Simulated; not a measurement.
# Bi2Rb2F12, r2SCAN: a self-consistent calculation at fixed positions

Program: an electronic-structure code (development build), plane waves with its own PAW datasets. The cell is a slab in vacuum. It was generated, and needn't be a real material.

## Input

Lengths are in Å, energies in eV and positions fractional. Keys for the starting density, mixing and convergence are left out.

```yaml
crystal:
  lattice:
    - [7.604929, 0.0, 0.0]
    - [0.010852, -5.160962, 0.0]
    - [0.0, 0.0, 17.371858]
  atoms:
    - { symbol: Bi, position: [0.667377, 0.920341, 0.130911] }
    - { symbol: Bi, position: [0.171969, 0.80555, 0.322901] }
    - { symbol: Rb, position: [0.16845, 0.423132, 0.127464] }
    - { symbol: Rb, position: [0.667577, 0.309536, 0.323475] }
    - { symbol: F, position: [0.858164, 0.730257, 0.094557] }
    - { symbol: F, position: [0.369721, 0.622823, 0.291221] }
    - { symbol: F, position: [0.512703, 0.638451, 0.108675] }
    - { symbol: F, position: [0.015767, 0.536608, 0.30103] }
    - { symbol: F, position: [0.630589, 0.080392, 0.032677] }
    - { symbol: F, position: [0.134914, 0.975635, 0.226586] }
    - { symbol: F, position: [0.474006, 0.112728, 0.164892] }
    - { symbol: F, position: [0.974371, 0.99948, 0.357719] }
    - { symbol: F, position: [0.826578, 0.202212, 0.148805] }
    - { symbol: F, position: [0.332895, 0.078795, 0.346646] }
    - { symbol: F, position: [0.206247, 0.871569, 0.027846] }
    - { symbol: F, position: [0.704869, 0.759009, 0.225648] }
kpoints:
  mp_grid: { grid: [3, 4, 1], shift: [0.5, 0.5, 0.0] }
magnetization:
  spin_polarized: false
scf:
  occupations: { method: fermi_dirac }
  lower_state_search: "off"
hamiltonian:
  pseudopotentials: { kind: paw }
  xc: r2scan
basis:
  ecutwfc: 500
```

## Result

- Free energy: -41091.4640 eV per cell, -2568.2165 eV per atom (its zero depends on the PAW datasets)
- Energy extrapolated to zero smearing: -41091.3157 eV per cell
- Valence electrons: 132
- k-points at the start of the run: 6
- Spin: not polarised

Electrons near each atom are the smooth valence density's integral over a sphere (radii in Å: Bi 1.40, Rb 1.40, F 0.96). The spheres may overlap, only waves up to 11 Å⁻¹ are summed, and the values aren't ionic charges.

| Atom | Electrons |
|---|---|
| Bi 1 | 14.23 |
| Bi 2 | 13.96 |
| Rb 3 | 7.44 |
| Rb 4 | 7.44 |
| F 5 | 6.81 |
| F 6 | 6.80 |
| F 7 | 6.78 |
| F 8 | 6.79 |
| F 9 | 6.76 |
| F 10 | 6.78 |
| F 11 | 6.81 |
| F 12 | 6.78 |
| F 13 | 6.78 |
| F 14 | 6.78 |
| F 15 | 6.46 |
| F 16 | 6.83 |

Long-wave Fourier components of the smooth valence density, as its integral over the cell times exp(-iG·r), in electrons:

| h k l | d, Å | Re | Im |
|---|---|---|---|
| 0 0 1 | 17.372 | 28.4 | -98.4 |
| 0 0 2 | 8.686 | -31.2 | -18.6 |
| 1 0 0 | 7.605 | -1.17 | -0.04 |
| 1 0 1 | 6.967 | -13.3 | 14.3 |
| 1 0 -1 | 6.967 | -9.83 | 16.9 |
| 0 0 3 | 5.791 | 14.7 | -14.4 |
| 1 0 2 | 5.722 | 20.0 | 21.6 |
| 1 0 -2 | 5.722 | -30.1 | -8.46 |
| 0 1 0 | 5.161 | 25.8 | 19.8 |
| 0 1 1 | 4.947 | 23.1 | -9.13 |
| 0 1 -1 | 4.947 | -6.05 | 20.7 |
| 1 0 3 | 4.607 | 22.3 | -18.2 |
| 1 0 -3 | 4.607 | -0.28 | -28.2 |
| 0 1 2 | 4.437 | 5.49 | -9.24 |

This state isn't known to be the ground state.
